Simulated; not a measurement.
# Ba2N2Lu7, PBE: a self-consistent calculation at fixed positions

Program: an electronic-structure code (development build), plane waves with its own PAW datasets. The cell is a known structure type with other elements put in, then strained and with its atoms displaced. It was generated, and needn't be a real material.

## Input

Lengths are in Å, energies in eV and positions fractional. Keys for the starting density, mixing and convergence are left out.

```yaml
crystal:
  lattice:
    - [-1.894212, 7.603262, 4.700065]
    - [3.921291, 0.040812, -0.011576]
    - [2.055516, 7.69531, -4.782499]
  atoms:
    - { symbol: Ba, position: [0.341219, 0.334218, 0.661149] }
    - { symbol: "N", position: [0.308923, 0.055684, 0.165865] }
    - { symbol: "N", position: [0.832374, 0.077809, 0.688694] }
    - { symbol: Ba, position: [0.738229, 0.246727, 0.263022] }
    - { symbol: Lu, position: [0.084708, 0.716973, 0.621342] }
    - { symbol: Lu, position: [0.380989, 0.733723, 0.909378] }
    - { symbol: Lu, position: [0.003033, 0.001536, 0.002168] }
    - { symbol: Lu, position: [0.718572, 0.594119, 0.553241] }
    - { symbol: Lu, position: [0.444475, 0.583288, 0.283661] }
    - { symbol: Lu, position: [0.69153, 0.376073, 0.94414] }
    - { symbol: Lu, position: [0.061844, 0.369855, 0.309189] }
kpoints:
  mp_grid: { grid: [3, 5, 3], shift: [0.5, 0.5, 0.5] }
magnetization:
  spin_polarized: false
scf:
  occupations: { method: fermi_dirac }
  lower_state_search: "off"
hamiltonian:
  pseudopotentials: { kind: paw }
  xc: pbe
basis:
  ecutwfc: 420
```

## Result

- Free energy: -115789.2119 eV per cell, -10526.2920 eV per atom (its zero depends on the PAW datasets)
- Energy extrapolated to zero smearing: -115789.0278 eV per cell
- Valence electrons: 205
- k-points at the start of the run: 23
- Spin: not polarised

Electrons near each atom are the smooth valence density's integral over a sphere (radii in Å: Ba 1.40, N 1.02, Lu 1.40). The spheres may overlap, only waves up to 11 Å⁻¹ are summed, and the values aren't ionic charges.

| Atom | Electrons |
|---|---|
| Ba 1 | 7.70 |
| N 2 | 4.45 |
| N 3 | 4.45 |
| Ba 4 | 7.70 |
| Lu 5 | 22.79 |
| Lu 6 | 22.80 |
| Lu 7 | 22.85 |
| Lu 8 | 22.84 |
| Lu 9 | 22.84 |
| Lu 10 | 22.77 |
| Lu 11 | 22.78 |

Long-wave Fourier components of the smooth valence density, as its integral over the cell times exp(-iG·r), in electrons:

| h k l | d, Å | Re | Im |
|---|---|---|---|
| 0 0 1 | 8.091 | 8.07 | -1.47 |
| 1 0 0 | 8.014 | 8.48 | 0.72 |
| 1 0 1 | 7.648 | -19.4 | -0.56 |
| 1 0 -1 | 4.735 | -1.66 | -4.58 |
| 1 0 2 | 4.509 | 15.3 | 4.99 |
| 2 0 1 | 4.469 | 12.5 | -4.87 |
| 0 0 2 | 4.045 | 14.5 | 9.35 |
| 2 0 0 | 4.007 | 14.7 | -10.0 |
| 2 0 2 | 3.824 | -37.4 | -1.90 |
| 0 1 1 | 3.817 | 6.28 | -2.41 |
| 1 -1 0 | 3.779 | 6.23 | 2.03 |
| 1 -1 -1 | 3.630 | -38.9 | 16.5 |
| 0 1 0 | 3.615 | -40.4 | 18.3 |
| 0 1 2 | 3.309 | 31.8 | -0.58 |

This state isn't known to be the ground state.
